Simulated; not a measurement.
# Al2W2O8, PBE: a self-consistent calculation at fixed positions

Program: an electronic-structure code (development build), plane waves with its own PAW datasets. The cell is a slab in vacuum. It was generated, and needn't be a real material.

## Input

Lengths are in Å, energies in eV and positions fractional. Keys for the starting density, mixing and convergence are left out.

```yaml
crystal:
  lattice:
    - [5.267901, 0.0, 0.0]
    - [2.347539, 4.820284, 0.0]
    - [0.0, 0.0, 13.564701]
  atoms:
    - { symbol: Al, position: [0.259221, 0.276869, 0.134455] }
    - { symbol: Al, position: [0.750875, 0.758712, 0.12592] }
    - { symbol: W, position: [0.767029, 0.274288, 0.292856] }
    - { symbol: W, position: [0.220602, 0.816904, 0.30138] }
    - { symbol: O, position: [0.388008, 0.933984, 0.200179] }
    - { symbol: O, position: [0.103447, 0.606444, 0.061148] }
    - { symbol: O, position: [0.609781, 0.091035, 0.06441] }
    - { symbol: O, position: [0.927552, 0.403744, 0.196561] }
    - { symbol: O, position: [0.11124, 0.123658, 0.038579] }
    - { symbol: O, position: [0.891526, 0.902866, 0.227736] }
    - { symbol: O, position: [0.417197, 0.434842, 0.237747] }
    - { symbol: O, position: [0.599746, 0.597406, 0.026535] }
kpoints:
  mp_grid: { grid: [4, 4, 1], shift: [0.0, 0.5, 0.0] }
magnetization:
  spin_polarized: false
scf:
  occupations: { method: fermi_dirac }
  lower_state_search: "off"
hamiltonian:
  pseudopotentials: { kind: paw }
  xc: pbe
basis:
  ecutwfc: 420
```

## Result

- Free energy: -26371.4328 eV per cell, -2197.6194 eV per atom (its zero depends on the PAW datasets)
- Energy extrapolated to zero smearing: -26371.2557 eV per cell
- Valence electrons: 82
- k-points at the start of the run: 8
- Spin: not polarised

Electrons near each atom are the smooth valence density's integral over a sphere (radii in Å: Al 1.40, W 1.40, O 0.95). The spheres may overlap, only waves up to 11 Å⁻¹ are summed, and the values aren't ionic charges.

| Atom | Electrons |
|---|---|
| Al 1 | 4.09 |
| Al 2 | 3.79 |
| W 3 | 13.09 |
| W 4 | 12.89 |
| O 5 | 5.79 |
| O 6 | 5.52 |
| O 7 | 5.54 |
| O 8 | 5.86 |
| O 9 | 5.27 |
| O 10 | 5.83 |
| O 11 | 5.85 |
| O 12 | 5.24 |

Long-wave Fourier components of the smooth valence density, as its integral over the cell times exp(-iG·r), in electrons:

| h k l | d, Å | Re | Im |
|---|---|---|---|
| 0 0 1 | 13.565 | 23.7 | -59.3 |
| 0 0 2 | 6.782 | -21.6 | -12.6 |
| 0 1 0 | 4.820 | 2.33 | -1.08 |
| 1 0 0 | 4.736 | 3.19 | -0.42 |
| 0 1 1 | 4.542 | -2.26 | -3.16 |
| 0 1 -1 | 4.542 | 0.09 | 2.31 |
| 0 0 3 | 4.522 | 14.0 | 11.3 |
| 1 1 0 | 4.505 | 16.1 | -4.66 |
| 1 0 1 | 4.471 | -0.93 | -2.86 |
| 1 0 -1 | 4.471 | -0.21 | 3.52 |
| 1 1 1 | 4.276 | -11.0 | -16.3 |
| 1 1 -1 | 4.276 | -6.59 | 15.1 |
| 0 1 2 | 3.929 | -3.26 | 1.49 |
| 0 1 -2 | 3.929 | -1.42 | 0.46 |

This state isn't known to be the ground state.
